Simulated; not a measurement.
# Cu2S2O6, revPBE: a self-consistent calculation at fixed positions

Program: an electronic-structure code (development build), plane waves with its own PAW datasets. The cell is a known structure type with other elements put in, at an estimated volume. It was generated, and needn't be a real material.

## Input

Lengths are in Å, energies in eV and positions fractional. Keys for the starting density, mixing and convergence are left out.

```yaml
crystal:
  lattice:
    - [5.21532075, 0.0, 0.0]
    - [-2.60766087, 4.51660323, 0.0]
    - [0.0, -3.01106518, 5.61114657]
  atoms:
    - { symbol: Cu, position: [0.0, 0.0, 0.0] }
    - { symbol: Cu, position: [0.5, 0.0, 0.5] }
    - { symbol: S, position: [0.25, 0.5, 0.75] }
    - { symbol: S, position: [0.75, 0.5, 0.25] }
    - { symbol: O, position: [0.5181, 0.5, 0.75] }
    - { symbol: O, position: [0.25, 0.7681, 0.75] }
    - { symbol: O, position: [0.9819, 0.2319, 0.75] }
    - { symbol: O, position: [0.4819, 0.5, 0.25] }
    - { symbol: O, position: [0.75, 0.2319, 0.25] }
    - { symbol: O, position: [0.0181, 0.7681, 0.25] }
kpoints:
  mp_grid: { grid: [4, 5, 3], shift: [0.5, 0.5, 0.0] }
magnetization:
  spin_polarized: false
scf:
  occupations: { method: fermi_dirac }
  lower_state_search: "off"
hamiltonian:
  pseudopotentials: { kind: paw }
  xc: revpbe
basis:
  ecutwfc: 420
```

## Result

- Free energy: -18466.2611 eV per cell, -1846.6261 eV per atom (its zero depends on the PAW datasets)
- Energy extrapolated to zero smearing: -18466.2054 eV per cell
- Valence electrons: 86
- k-points at the start of the run: 30
- Spin: not polarised

Electrons near each atom are the smooth valence density's integral over a sphere (radii in Å: Cu 1.40, S 1.32, O 0.95). The spheres may overlap, only waves up to 11 Å⁻¹ are summed, and the values aren't ionic charges.

| Atom | Electrons |
|---|---|
| Cu 1 | 18.05 |
| Cu 2 | 18.05 |
| S 3 | 10.11 |
| S 4 | 10.11 |
| O 5 | 5.98 |
| O 6 | 5.98 |
| O 7 | 5.98 |
| O 8 | 5.98 |
| O 9 | 5.98 |
| O 10 | 5.98 |

Long-wave Fourier components of the smooth valence density, as its integral over the cell times exp(-iG·r), in electrons:

| h k l | d, Å | Re | Im |
|---|---|---|---|
| 1 0 -1 | 3.980 | 17.6 | 0.00 |
| 0 1 0 | 3.980 | 17.6 | 0.00 |
| 1 -1 1 | 3.980 | 17.6 | 0.00 |
| 0 1 -2 | 3.079 | 41.3 | 0.00 |
| 1 0 1 | 3.079 | 41.3 | 0.00 |
| 1 -1 -1 | 3.079 | 41.3 | 0.00 |
| 0 0 2 | 2.806 | -1.15 | 0.00 |
| 1 1 -1 | 2.608 | 21.4 | 0.00 |
| 2 -1 0 | 2.608 | 21.4 | 0.00 |
| 1 -2 1 | 2.608 | 21.4 | 0.00 |
| 2 -1 -1 | 2.365 | 16.2 | 0.00 |
| 1 1 0 | 2.365 | 16.2 | 0.00 |
| 1 1 -2 | 2.365 | -16.2 | 0.00 |
| 1 -2 0 | 2.365 | -16.2 | 0.00 |

This state isn't known to be the ground state.
